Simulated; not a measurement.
# Cu4C4O12, PBE +U: a self-consistent calculation at fixed positions

Program: an electronic-structure code (development build), plane waves with its own PAW datasets. The cell is a known structure type with other elements put in, at an estimated volume. It was generated, and needn't be a real material.

## Input

Lengths are in Å, energies in eV and positions fractional. Keys for the starting density, mixing and convergence are left out.

```yaml
crystal:
  lattice:
    - [4.56340415, 7.90403825, 0.0]
    - [-2.28170207, 3.95201912, 0.0]
    - [0.0, -2.63467908, 4.92974466]
  atoms:
    - { symbol: Cu, position: [0.0, 0.0, 0.0] }
    - { symbol: Cu, position: [0.5, 0.0, 0.0] }
    - { symbol: Cu, position: [0.25, 0.5, 0.5] }
    - { symbol: Cu, position: [0.75, 0.5, 0.5] }
    - { symbol: C, position: [0.125, 0.25, 0.75] }
    - { symbol: C, position: [0.625, 0.25, 0.75] }
    - { symbol: C, position: [0.375, 0.75, 0.25] }
    - { symbol: C, position: [0.875, 0.75, 0.25] }
    - { symbol: O, position: [0.264, 0.972, 0.75] }
    - { symbol: O, position: [0.764, 0.972, 0.75] }
    - { symbol: O, position: [0.125, 0.528, 0.75] }
    - { symbol: O, position: [0.625, 0.528, 0.75] }
    - { symbol: O, position: [0.486, 0.25, 0.75] }
    - { symbol: O, position: [0.986, 0.25, 0.75] }
    - { symbol: O, position: [0.236, 0.028, 0.25] }
    - { symbol: O, position: [0.736, 0.028, 0.25] }
    - { symbol: O, position: [0.375, 0.472, 0.25] }
    - { symbol: O, position: [0.875, 0.472, 0.25] }
    - { symbol: O, position: [0.014, 0.75, 0.25] }
    - { symbol: O, position: [0.514, 0.75, 0.25] }
kpoints:
  mp_grid: { grid: [3, 5, 4], shift: [0.5, 0.5, 0.5] }
magnetization:
  spin_polarized: true
scf:
  occupations: { method: gaussian, width: 0.1995 }
hamiltonian:
  pseudopotentials: { kind: paw }
  xc: pbe
  hubbard:
    projectors: all-electron-ortho-atomic
    sites: [{ species: Cu, l: d, u_eff: 1.99 }]
basis:
  ecutwfc: 420
```

## Result

- Free energy: -34301.2186 eV per cell, -1715.0609 eV per atom (its zero depends on the PAW datasets)
- Energy extrapolated to zero smearing: -34301.1499 eV per cell
- Valence electrons: 164
- k-points at the start of the run: 30 (the crystal's symmetry wasn't imposed)
- Spin: collinear
- Total spin moment of the cell: about 4.0 μB

Electrons near each atom are the smooth valence density's integral over a sphere (radii in Å: Cu 1.40, C 1.06, O 0.95). The spheres may overlap, only waves up to 11 Å⁻¹ are summed, and the values aren't ionic charges. The spin moments are the program's own, from other spheres that don't overlap.

| Atom | Electrons | Spin moment, μB |
|---|---|---|
| Cu 1 | 18.72 | 0.61 |
| Cu 2 | 18.72 | 0.61 |
| Cu 3 | 18.72 | 0.61 |
| Cu 4 | 18.72 | 0.61 |
| C 5 | 6.18 | 0.00 |
| C 6 | 6.18 | 0.00 |
| C 7 | 6.18 | 0.00 |
| C 8 | 6.18 | 0.00 |
| O 9 | 6.00 | 0.09 |
| O 10 | 6.00 | 0.09 |
| O 11 | 6.00 | 0.09 |
| O 12 | 6.00 | 0.09 |
| O 13 | 6.00 | 0.09 |
| O 14 | 6.00 | 0.09 |
| O 15 | 6.00 | 0.09 |
| O 16 | 6.00 | 0.09 |
| O 17 | 6.00 | 0.09 |
| O 18 | 6.00 | 0.09 |
| O 19 | 6.00 | 0.09 |
| O 20 | 6.00 | 0.09 |

Long-wave Fourier components of the smooth valence density, as the integral over the cell of the density times exp(-iG·r), in electrons:

| h k l | d, Å | Re | Im |
|---|---|---|---|
| 2 0 -1 | 3.486 | 39.5 | 0.00 |
| 0 1 -1 | 3.486 | 39.5 | 0.00 |
| 2 1 0 | 3.486 | 39.5 | 0.00 |
| 2 0 1 | 2.700 | 72.8 | 0.00 |
| 0 1 1 | 2.700 | 72.8 | 0.00 |
| 2 1 -2 | 2.700 | 72.8 | 0.00 |
| 0 0 2 | 2.465 | 0.04 | 0.00 |
| 2 -1 0 | 2.282 | 37.3 | 0.00 |
| 4 1 -1 | 2.282 | 37.3 | 0.00 |
| 2 2 -1 | 2.282 | 37.3 | 0.00 |
| 2 -1 1 | 2.071 | -29.4 | 0.00 |
| 2 -1 -1 | 2.071 | 29.4 | 0.00 |
| 4 1 0 | 2.071 | 29.4 | 0.00 |
| 2 2 0 | 2.071 | -29.4 | 0.00 |

This state isn't known to be the ground state.
